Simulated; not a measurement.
# AuBr2C4H12, revPBE: a self-consistent calculation at fixed positions

Program: an electronic-structure code (development build), plane waves with its own PAW datasets. The system is an isolated atom, molecule or cluster in a periodic box.

## Input

Lengths are in Å, energies in eV and positions fractional. Keys for the starting density, mixing and convergence are left out.

```yaml
crystal:
  lattice:
    - [16.684534, 0.0, 0.0]
    - [0.0, 16.877637, 0.0]
    - [0.0, 0.0, 16.176037]
  atoms:
    - { symbol: Au, position: [0.492523708, 0.507627132, 0.515756193] }
    - { symbol: Br, position: [0.354814237, 0.476840415, 0.439193212] }
    - { symbol: Br, position: [0.440585612, 0.413345998, 0.63403211] }
    - { symbol: C, position: [0.596548058, 0.523394206, 0.58553554] }
    - { symbol: H, position: [0.584537139, 0.579506403, 0.623233434] }
    - { symbol: H, position: [0.615164711, 0.471742871, 0.622336943] }
    - { symbol: H, position: [0.645185763, 0.533503927, 0.545691013] }
    - { symbol: C, position: [0.523504429, 0.581009751, 0.422422309] }
    - { symbol: H, position: [0.501932001, 0.644273496, 0.437174581] }
    - { symbol: H, position: [0.588983271, 0.577925852, 0.424418934] }
    - { symbol: H, position: [0.499623315, 0.562936493, 0.36596789] }
    - { symbol: C, position: [0.433226368, 0.594650618, 0.575644715] }
    - { symbol: H, position: [0.404760253, 0.574973254, 0.630272124] }
    - { symbol: H, position: [0.487102039, 0.649245318, 0.594431247] }
    - { symbol: H, position: [0.388879101, 0.626586383, 0.533872073] }
    - { symbol: C, position: [0.54573852, 0.40639961, 0.46407842] }
    - { symbol: H, position: [0.534450897, 0.350754682, 0.492228294] }
    - { symbol: H, position: [0.518832832, 0.406934019, 0.393506645] }
    - { symbol: H, position: [0.597523386, 0.422964274, 0.448359833] }
kpoints:
  mp_grid: { grid: [1, 1, 1], shift: [0.0, 0.0, 0.0] }
magnetization:
  spin_polarized: true
scf:
  occupations: { method: gaussian, width: 0.116 }
hamiltonian:
  pseudopotentials: { kind: paw }
  xc: revpbe
basis:
  ecutwfc: 420
```

## Result

- Free energy: -19931.7579 eV per cell, -1049.0399 eV per atom (its zero depends on the PAW datasets)
- Energy extrapolated to zero smearing: -19931.7313 eV per cell
- Valence electrons: 61
- k-points at the start of the run: 1
- Spin: collinear
- Total spin moment of the cell: about -1.0 μB

Electrons near each atom are the smooth valence density's integral over a sphere (radii in Å: Au 1.40, Br 1.40, C 1.06, H 0.66). The spheres may overlap, only waves up to 11 Å⁻¹ are summed, and the values aren't ionic charges. The spin moments are the program's own, from other spheres that don't overlap.

| Atom | Electrons | Spin moment, μB |
|---|---|---|
| Au 1 | 18.33 | 0.01 |
| Br 2 | 5.96 | -0.18 |
| Br 3 | 5.97 | -0.19 |
| C 4 | 4.36 | 0.00 |
| H 5 | 0.81 | 0.00 |
| H 6 | 0.86 | 0.00 |
| H 7 | 0.93 | 0.00 |
| C 8 | 4.43 | 0.00 |
| H 9 | 0.81 | 0.00 |
| H 10 | 0.88 | 0.00 |
| H 11 | 0.94 | 0.00 |
| C 12 | 4.23 | -0.04 |
| H 13 | 0.92 | 0.00 |
| H 14 | 0.66 | -0.01 |
| H 15 | 0.82 | 0.00 |
| C 16 | 4.46 | -0.03 |
| H 17 | 0.90 | 0.00 |
| H 18 | 0.74 | 0.00 |
| H 19 | 1.09 | 0.00 |

Long-wave Fourier components of the smooth valence density, as its integral over the cell times exp(-iG·r), in electrons:

| h k l | d, Å | Re | Im |
|---|---|---|---|
| 0 1 0 | 16.878 | -54.7 | 1.01 |
| 1 0 0 | 16.684 | -53.8 | -4.55 |
| 0 0 1 | 16.176 | -53.4 | 6.10 |
| 1 1 0 | 11.865 | 47.7 | 2.84 |
| 1 -1 0 | 11.865 | 48.6 | 5.16 |
| 0 1 1 | 11.678 | 48.5 | -6.60 |
| 0 1 -1 | 11.678 | 47.7 | 3.91 |
| 1 0 1 | 11.614 | 47.4 | -2.10 |
| 1 0 -1 | 11.614 | 47.2 | 9.36 |
| 1 1 1 | 9.568 | -42.6 | 2.93 |
| 1 1 -1 | 9.568 | -42.3 | -6.57 |
| 1 -1 1 | 9.568 | -41.5 | 0.58 |
| 1 -1 -1 | 9.568 | -43.5 | -9.93 |
| 0 2 0 | 8.439 | 39.0 | -1.72 |

This state isn't known to be the ground state.
